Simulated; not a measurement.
# Cu4Zr4Se8, a composed functional: a self-consistent calculation at fixed positions

Program: an electronic-structure code (development build), plane waves with its own PAW datasets. The cell is a known structure type with other elements put in, at an estimated volume. It was generated, and needn't be a real material.

## Input

Lengths are in Å, energies in eV and positions fractional. Keys for the starting density, mixing and convergence are left out.

```yaml
crystal:
  lattice:
    - [6.439823, 0.0, 0.0]
    - [0.0, 7.171384, 0.0]
    - [-0.853501, 0.0, 6.798122]
  atoms:
    - { symbol: Cu, position: [0.07, 0.66155, 0.04945] }
    - { symbol: Cu, position: [0.93, 0.16155, 0.45055] }
    - { symbol: Cu, position: [0.93, 0.33845, 0.95055] }
    - { symbol: Cu, position: [0.07, 0.83845, 0.54945] }
    - { symbol: Zr, position: [0.30684, 0.04823, 0.19759] }
    - { symbol: Zr, position: [0.69316, 0.54823, 0.30241] }
    - { symbol: Zr, position: [0.69316, 0.95177, 0.80241] }
    - { symbol: Zr, position: [0.30684, 0.45177, 0.69759] }
    - { symbol: Se, position: [0.09977, 0.39107, 0.28075] }
    - { symbol: Se, position: [0.90023, 0.89107, 0.21925] }
    - { symbol: Se, position: [0.90023, 0.60893, 0.71925] }
    - { symbol: Se, position: [0.09977, 0.10893, 0.78075] }
    - { symbol: Se, position: [0.58173, 0.27585, 0.00026] }
    - { symbol: Se, position: [0.41827, 0.77585, 0.49974] }
    - { symbol: Se, position: [0.41827, 0.72415, 0.99974] }
    - { symbol: Se, position: [0.58173, 0.22415, 0.50026] }
kpoints:
  mp_grid: { grid: [3, 3, 3], shift: [0.5, 0.5, 0.5] }
magnetization:
  spin_polarized: false
scf:
  occupations: { method: fermi_dirac, width: 0.0224 }
  lower_state_search: "off"
hamiltonian:
  pseudopotentials: { kind: paw }
  xc: { exchange: slater, correlation: pbe }
basis:
  ecutwfc: 420
```

## Result

- Free energy: -85000.4060 eV per cell, -5312.5254 eV per atom (its zero depends on the PAW datasets)
- Energy extrapolated to zero smearing: -85000.3986 eV per cell
- Valence electrons: 252
- k-points at the start of the run: 10
- Spin: not polarised

Electrons near each atom are the smooth valence density's integral over a sphere (radii in Å: Cu 1.40, Zr 1.40, Se 1.40). The spheres may overlap, only waves up to 11 Å⁻¹ are summed, and the values aren't ionic charges.

| Atom | Electrons |
|---|---|
| Cu 1 | 18.80 |
| Cu 2 | 18.80 |
| Cu 3 | 18.80 |
| Cu 4 | 18.80 |
| Zr 5 | 9.81 |
| Zr 6 | 9.81 |
| Zr 7 | 9.81 |
| Zr 8 | 9.81 |
| Se 9 | 15.15 |
| Se 10 | 15.15 |
| Se 11 | 15.15 |
| Se 12 | 15.15 |
| Se 13 | 15.10 |
| Se 14 | 15.10 |
| Se 15 | 15.10 |
| Se 16 | 15.10 |

Long-wave Fourier components of the smooth valence density, as its integral over the cell times exp(-iG·r), in electrons:

| h k l | d, Å | Re | Im |
|---|---|---|---|
| 1 0 0 | 6.390 | 46.8 | 0.00 |
| 0 1 1 | 4.934 | -24.0 | 0.00 |
| 0 1 -1 | 4.934 | -24.0 | 0.00 |
| 1 1 0 | 4.771 | 21.0 | 0.00 |
| 1 -1 0 | 4.771 | -21.0 | 0.00 |
| 1 1 -1 | 4.088 | -20.4 | 0.00 |
| 1 -1 -1 | 4.088 | -20.4 | 0.00 |
| 1 1 1 | 3.745 | -17.4 | 0.00 |
| 1 -1 1 | 3.745 | -17.4 | 0.00 |
| 0 2 0 | 3.586 | -40.7 | 0.00 |
| 0 0 2 | 3.399 | 32.1 | 0.00 |
| 2 0 0 | 3.195 | 56.6 | 0.00 |
| 0 2 1 | 3.172 | 13.5 | 0.00 |
| 0 2 -1 | 3.172 | -13.5 | 0.00 |

This state isn't known to be the ground state.
